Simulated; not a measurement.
# In2Lu3N2Sc3, a composed functional: a self-consistent calculation at fixed positions

Program: an electronic-structure code (development build), plane waves with its own PAW datasets. The cell is a stack of two films. It was generated, and needn't be a real material.

## Input

Lengths are in Å, energies in eV and positions fractional. Keys for the starting density, mixing and convergence are left out.

```yaml
crystal:
  lattice:
    - [4.493004, -0.045461, -0.038692]
    - [-0.045461, 4.548504, 0.120269]
    - [-0.082974, 0.257913, 9.947071]
  atoms:
    - { symbol: In, position: [0.465254, 0.082694, 0.367607] }
    - { symbol: Lu, position: [0.468901, 0.548681, 0.132548] }
    - { symbol: Lu, position: [0.992055, 0.053566, 0.121671] }
    - { symbol: Lu, position: [0.002451, 0.524315, 0.376] }
    - { symbol: "N", position: [0.965641, 0.534287, 0.138437] }
    - { symbol: In, position: [0.292923, 0.346223, 0.641116] }
    - { symbol: "N", position: [0.732887, 0.81357, 0.871804] }
    - { symbol: Sc, position: [0.733805, 0.323037, 0.856759] }
    - { symbol: Sc, position: [0.814867, 0.811553, 0.635464] }
    - { symbol: Sc, position: [0.294949, 0.839342, 0.872109] }
kpoints:
  mp_grid: { grid: [4, 4, 2], shift: [0.0, 0.5, 0.5] }
magnetization:
  spin_polarized: false
scf:
  occupations: { method: fermi_dirac, width: 0.0293 }
  lower_state_search: "off"
hamiltonian:
  pseudopotentials: { kind: paw }
  xc:
    exchange: { pbe: { weight: 1.0, kappa: 0.776, mu: 0.131 } }
    correlation: pbe
basis:
  ecutwfc: 420
```

## Result

- Free energy: -61961.4914 eV per cell, -6196.1491 eV per atom (its zero depends on the PAW datasets)
- Energy extrapolated to zero smearing: -61961.4827 eV per cell
- Valence electrons: 144
- k-points at the start of the run: 16
- Spin: not polarised

Electrons near each atom are the smooth valence density's integral over a sphere (radii in Å: In 1.40, Lu 1.40, N 1.02, Sc 1.40). The spheres may overlap, only waves up to 11 Å⁻¹ are summed, and the values aren't ionic charges.

| Atom | Electrons |
|---|---|
| In 1 | 11.58 |
| Lu 2 | 23.14 |
| Lu 3 | 23.08 |
| Lu 4 | 22.91 |
| N 5 | 4.89 |
| In 6 | 11.59 |
| N 7 | 4.80 |
| Sc 8 | 9.66 |
| Sc 9 | 9.45 |
| Sc 10 | 9.85 |

Long-wave Fourier components of the smooth valence density, as its integral over the cell times exp(-iG·r), in electrons:

| h k l | d, Å | Re | Im |
|---|---|---|---|
| 0 0 1 | 9.936 | 13.6 | -27.6 |
| 0 0 2 | 4.968 | -8.35 | -12.4 |
| 0 1 0 | 4.543 | -16.3 | 1.35 |
| 1 0 0 | 4.492 | 12.3 | -2.21 |
| 0 1 1 | 4.216 | 7.83 | 15.4 |
| 1 0 -1 | 4.118 | -1.74 | 15.5 |
| 1 0 1 | 4.068 | -12.1 | -7.95 |
| 0 1 -1 | 4.053 | 12.2 | -7.46 |
| 0 1 2 | 3.443 | 1.19 | -1.70 |
| 1 0 -2 | 3.359 | 8.27 | -2.88 |
| 0 0 3 | 3.312 | -11.6 | -26.9 |
| 1 0 2 | 3.305 | -1.94 | 2.27 |
| 0 1 -2 | 3.269 | 5.25 | 3.96 |
| 1 -1 0 | 3.226 | 10.6 | 4.84 |

This state isn't known to be the ground state.
